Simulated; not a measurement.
# Ce4H4Rh, r2SCAN: a self-consistent calculation at fixed positions

Program: an electronic-structure code (development build), plane waves with its own PAW datasets. The cell is a known structure type with other elements put in, at an estimated volume. It was generated, and needn't be a real material.

## Input

Lengths are in Å, energies in eV and positions fractional. Keys for the starting density, mixing and convergence are left out.

```yaml
crystal:
  lattice:
    - [0.0, 0.0, 5.13238236]
    - [3.95441733, -3.95441733, 2.56619068]
    - [3.95441733, 3.95441733, -2.56619068]
  atoms:
    - { symbol: Ce, position: [0.211, 0.184, 0.606] }
    - { symbol: Ce, position: [0.395, 0.394, 0.184] }
    - { symbol: Ce, position: [0.789, 0.816, 0.394] }
    - { symbol: Ce, position: [0.605, 0.606, 0.816] }
    - { symbol: H, position: [0.292, 0.774, 0.358] }
    - { symbol: H, position: [0.066, 0.642, 0.774] }
    - { symbol: H, position: [0.708, 0.226, 0.642] }
    - { symbol: H, position: [0.934, 0.358, 0.226] }
    - { symbol: Rh, position: [0.0, 0.0, 0.0] }
kpoints:
  mp_grid: { grid: [4, 3, 3], shift: [0.5, 0.5, 0.5] }
magnetization:
  spin_polarized: false
scf:
  occupations: { method: fermi_dirac, width: 0.0178 }
  lower_state_search: standard
hamiltonian:
  pseudopotentials: { kind: paw }
  xc: r2scan
basis:
  ecutwfc: 500
```

## Result

- Free energy: -32838.9793 eV per cell, -3648.7755 eV per atom (its zero depends on the PAW datasets)
- Energy extrapolated to zero smearing: -32838.9660 eV per cell
- Valence electrons: 69
- k-points at the start of the run: 18
- Spin: not polarised

Electrons near each atom are the smooth valence density's integral over a sphere (radii in Å: Ce 1.40, H 0.66, Rh 1.40). The spheres may overlap, only waves up to 11 Å⁻¹ are summed, and the values aren't ionic charges.

| Atom | Electrons |
|---|---|
| Ce 1 | 9.34 |
| Ce 2 | 9.34 |
| Ce 3 | 9.34 |
| Ce 4 | 9.34 |
| H 5 | 0.62 |
| H 6 | 0.62 |
| H 7 | 0.62 |
| H 8 | 0.62 |
| Rh 9 | 15.92 |

Long-wave Fourier components of the smooth valence density, as its integral over the cell times exp(-iG·r), in electrons:

| h k l | d, Å | Re | Im |
|---|---|---|---|
| 0 0 1 | 5.592 | 7.18 | 0.00 |
| 0 1 0 | 5.592 | 7.18 | 0.00 |
| 1 0 -1 | 4.305 | 6.74 | 0.00 |
| 1 1 -1 | 4.305 | 6.75 | 0.00 |
| 1 0 0 | 4.305 | 6.74 | 0.00 |
| 1 1 0 | 4.305 | 6.75 | 0.00 |
| 0 1 1 | 3.954 | 4.45 | 0.00 |
| 0 1 -1 | 3.954 | 4.45 | 0.00 |
| 1 0 -2 | 2.912 | 24.9 | 0.00 |
| 1 1 -2 | 2.912 | 6.35 | 0.00 |
| 1 0 1 | 2.912 | 6.35 | 0.00 |
| 1 1 1 | 2.912 | 24.9 | 0.00 |
| 1 2 -1 | 2.912 | 24.9 | 0.00 |
| 1 -1 0 | 2.912 | 24.9 | 0.00 |

This state isn't known to be the ground state.
